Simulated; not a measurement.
# Tl4Br4, r2SCAN: a self-consistent calculation at fixed positions

Program: an electronic-structure code (development build), plane waves with its own PAW datasets. The cell is strained, with displaced atoms. It was generated, and needn't be a real material. It carries a charge of +1 e.

## Input

Lengths are in Å, energies in eV and positions fractional. Keys for the starting density, mixing and convergence are left out.

```yaml
crystal:
  lattice:
    - [7.815186, 0.008449, -0.070347]
    - [0.008449, 7.832061, -0.016215]
    - [-0.035174, -0.008107, 3.901692]
  atoms:
    - { symbol: Tl, position: [0.03901, 0.018106, 0.024368] }
    - { symbol: Tl, position: [0.996218, 0.497791, 0.867669] }
    - { symbol: Tl, position: [0.511318, 0.974516, 0.995106] }
    - { symbol: Tl, position: [0.472192, 0.49408, 0.923405] }
    - { symbol: Br, position: [0.261998, 0.296206, 0.63254] }
    - { symbol: Br, position: [0.293556, 0.753233, 0.490183] }
    - { symbol: Br, position: [0.687051, 0.254475, 0.50972] }
    - { symbol: Br, position: [0.777297, 0.746432, 0.466777] }
kpoints:
  mp_grid: { grid: [3, 3, 5], shift: [0.5, 0.0, 0.0] }
magnetization:
  spin_polarized: false
scf:
  occupations: { method: fermi_dirac, width: 0.0641 }
  lower_state_search: "off"
hamiltonian:
  pseudopotentials: { kind: paw }
  xc: r2scan
total_charge: 1
basis:
  ecutwfc: 500
```

## Result

- Free energy: -57017.4768 eV per cell, -7127.1846 eV per atom (its zero depends on the PAW datasets)
- Energy extrapolated to zero smearing: -57017.4382 eV per cell
- Valence electrons: 79
- k-points at the start of the run: 23
- Spin: not polarised

Electrons near each atom are the smooth valence density's integral over a sphere (radii in Å: Tl 1.40, Br 1.40). The spheres may overlap, only waves up to 11 Å⁻¹ are summed, and the values aren't ionic charges.

| Atom | Electrons |
|---|---|
| Tl 1 | 11.08 |
| Tl 2 | 11.15 |
| Tl 3 | 11.13 |
| Tl 4 | 11.19 |
| Br 5 | 6.16 |
| Br 6 | 6.03 |
| Br 7 | 6.00 |
| Br 8 | 5.99 |

Long-wave Fourier components of the smooth valence density, as the integral over the cell of the density times exp(-iG·r), in electrons:

| h k l | d, Å | Re | Im |
|---|---|---|---|
| 0 1 0 | 7.832 | -2.19 | 0.26 |
| 1 0 0 | 7.814 | -3.64 | -3.91 |
| 1 1 0 | 5.538 | -1.09 | 0.33 |
| 1 -1 0 | 5.526 | 0.44 | 1.55 |
| 0 2 0 | 3.916 | 17.9 | 4.14 |
| 2 0 0 | 3.907 | 18.4 | -0.70 |
| 0 0 1 | 3.901 | 15.5 | 11.5 |
| 1 0 -1 | 3.516 | -3.17 | -3.90 |
| 1 2 0 | 3.504 | 3.73 | -7.83 |
| 2 1 0 | 3.499 | -4.93 | -8.41 |
| 1 -2 0 | 3.498 | 0.49 | 1.91 |
| 0 1 -1 | 3.498 | 0.16 | 10.0 |
| 2 -1 0 | 3.493 | 5.87 | -7.51 |
| 0 1 1 | 3.486 | 7.86 | -12.4 |

This state isn't known to be the ground state.
